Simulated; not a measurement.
# B3LiCa4N6, PBE: a self-consistent calculation at fixed positions

Program: an electronic-structure code (development build), plane waves with its own PAW datasets. The cell is strained, with displaced atoms. It was generated, and needn't be a real material.

## Input

Lengths are in Å, energies in eV and positions fractional. Keys for the starting density, mixing and convergence are left out.

```yaml
crystal:
  lattice:
    - [-3.495955, 3.493336, 3.523261]
    - [3.499744, -3.498188, 3.531902]
    - [3.508397, 3.51063, -3.528113]
  atoms:
    - { symbol: B, position: [0.969209, 0.492746, 0.478163] }
    - { symbol: B, position: [0.503186, 0.997047, 0.496627] }
    - { symbol: B, position: [0.496037, 0.506981, 0.031994] }
    - { symbol: Li, position: [0.99984, 0.015445, 0.032328] }
    - { symbol: Ca, position: [0.520472, 0.518363, 0.51865] }
    - { symbol: Ca, position: [0.500822, 0.984459, 0.988187] }
    - { symbol: Ca, position: [0.985242, 0.003907, 0.500859] }
    - { symbol: Ca, position: [0.972193, 0.478942, 0.99776] }
    - { symbol: "N", position: [0.006435, 0.339474, 0.302826] }
    - { symbol: "N", position: [0.283929, 0.001765, 0.318158] }
    - { symbol: "N", position: [0.985551, 0.678042, 0.675728] }
    - { symbol: "N", position: [0.696576, 0.997029, 0.705607] }
    - { symbol: "N", position: [0.287232, 0.280344, 0.982053] }
    - { symbol: "N", position: [0.665649, 0.654292, 0.981215] }
kpoints:
  mp_grid: { grid: [4, 4, 4], shift: [0.5, 0.5, 0.5] }
magnetization:
  spin_polarized: false
scf:
  occupations: { method: cold, width: 0.1397 }
  lower_state_search: "off"
hamiltonian:
  pseudopotentials: { kind: paw }
  xc: pbe
basis:
  ecutwfc: 420
```

## Result

- Free energy: -10258.3988 eV per cell, -732.7428 eV per atom (its zero depends on the PAW datasets)
- Energy extrapolated to zero smearing: -10258.3988 eV per cell
- Valence electrons: 82
- k-points at the start of the run: 32
- Spin: not polarised

Electrons near each atom are the smooth valence density's integral over a sphere (radii in Å: B 1.15, Li 1.40, Ca 1.40, N 1.02). The spheres may overlap, only waves up to 11 Å⁻¹ are summed, and the values aren't ionic charges.

| Atom | Electrons |
|---|---|
| B 1 | 4.83 |
| B 2 | 3.95 |
| B 3 | 4.37 |
| Li 4 | 3.42 |
| Ca 5 | 8.62 |
| Ca 6 | 8.54 |
| Ca 7 | 8.58 |
| Ca 8 | 8.65 |
| N 9 | 5.20 |
| N 10 | 4.98 |
| N 11 | 5.18 |
| N 12 | 5.07 |
| N 13 | 5.04 |
| N 14 | 5.15 |

Long-wave Fourier components of the smooth valence density, as its integral over the cell times exp(-iG·r), in electrons:

| h k l | d, Å | Re | Im |
|---|---|---|---|
| 0 1 0 | 4.975 | 1.54 | -0.22 |
| 0 1 -1 | 4.974 | 2.90 | -2.54 |
| 1 0 -1 | 4.969 | 2.94 | 2.06 |
| 1 0 0 | 4.967 | 3.52 | 3.04 |
| 0 0 1 | 4.963 | 2.65 | 1.43 |
| 1 -1 0 | 4.945 | 3.21 | 0.41 |
| 1 1 -1 | 3.528 | -8.31 | -1.99 |
| 1 -1 -1 | 3.504 | -8.37 | 0.07 |
| 1 -1 1 | 3.502 | -9.35 | 1.70 |
| 1 1 -2 | 2.876 | -8.43 | -0.75 |
| 1 1 0 | 2.875 | -9.54 | -5.25 |
| 0 2 -1 | 2.874 | -10.3 | 2.14 |
| 2 0 -1 | 2.869 | -7.57 | 0.38 |
| 0 1 1 | 2.868 | -8.79 | -1.78 |

This state isn't known to be the ground state.
